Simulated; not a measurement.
# Os4Th2, PBE: a self-consistent calculation at fixed positions

Program: an electronic-structure code (development build), plane waves with its own PAW datasets. The cell is strained, with displaced atoms. It was generated, and needn't be a real material.

## Input

Lengths are in Å, energies in eV and positions fractional. Keys for the starting density, mixing and convergence are left out.

```yaml
crystal:
  lattice:
    - [-0.078435, 3.970121, 3.834403]
    - [3.856005, 0.032989, 3.72298]
    - [3.861334, 3.864026, 0.02766]
  atoms:
    - { symbol: Os, position: [0.614933, 0.614882, 0.642777] }
    - { symbol: Os, position: [0.126712, 0.620418, 0.621413] }
    - { symbol: Os, position: [0.626689, 0.635673, 0.12753] }
    - { symbol: Os, position: [0.633205, 0.109236, 0.644585] }
    - { symbol: Th, position: [0.013157, 0.997346, 0.9809] }
    - { symbol: Th, position: [0.263434, 0.250156, 0.233022] }
kpoints:
  mp_grid: { grid: [4, 4, 4], shift: [0.0, 0.5, 0.0] }
magnetization:
  spin_polarized: false
scf:
  occupations: { method: fermi_dirac }
  lower_state_search: "off"
hamiltonian:
  pseudopotentials: { kind: paw }
  xc: pbe
basis:
  ecutwfc: 420
```

## Result

- Free energy: -72006.7949 eV per cell, -12001.1325 eV per atom (its zero depends on the PAW datasets)
- Energy extrapolated to zero smearing: -72006.7018 eV per cell
- Valence electrons: 88
- k-points at the start of the run: 32
- Spin: not polarised

Electrons near each atom are the smooth valence density's integral over a sphere (radii in Å: Os 1.40, Th 1.40). The spheres may overlap, only waves up to 11 Å⁻¹ are summed, and the values aren't ionic charges.

| Atom | Electrons |
|---|---|
| Os 1 | 14.99 |
| Os 2 | 14.96 |
| Os 3 | 15.00 |
| Os 4 | 15.01 |
| Th 5 | 8.74 |
| Th 6 | 8.75 |

Long-wave Fourier components of the smooth valence density, as its integral over the cell times exp(-iG·r), in electrons:

| h k l | d, Å | Re | Im |
|---|---|---|---|
| 1 0 0 | 4.563 | -11.1 | 9.64 |
| 1 1 1 | 4.442 | -11.6 | -8.62 |
| 0 0 1 | 4.399 | -7.79 | 12.8 |
| 0 1 0 | 4.388 | -9.69 | 11.0 |
| 1 0 1 | 3.898 | -2.36 | 0.28 |
| 0 1 1 | 3.897 | 1.23 | 0.14 |
| 1 1 0 | 3.762 | -0.17 | 0.24 |
| 1 -1 0 | 2.781 | 6.38 | 1.49 |
| 2 1 1 | 2.757 | 6.07 | -3.12 |
| 1 0 -1 | 2.736 | 5.78 | 1.02 |
| 1 1 2 | 2.731 | 5.86 | 1.55 |
| 1 2 1 | 2.678 | 5.61 | -1.30 |
| 0 1 -1 | 2.660 | 5.66 | -0.54 |
| 2 0 1 | 2.384 | 12.6 | 10.7 |

This state isn't known to be the ground state.
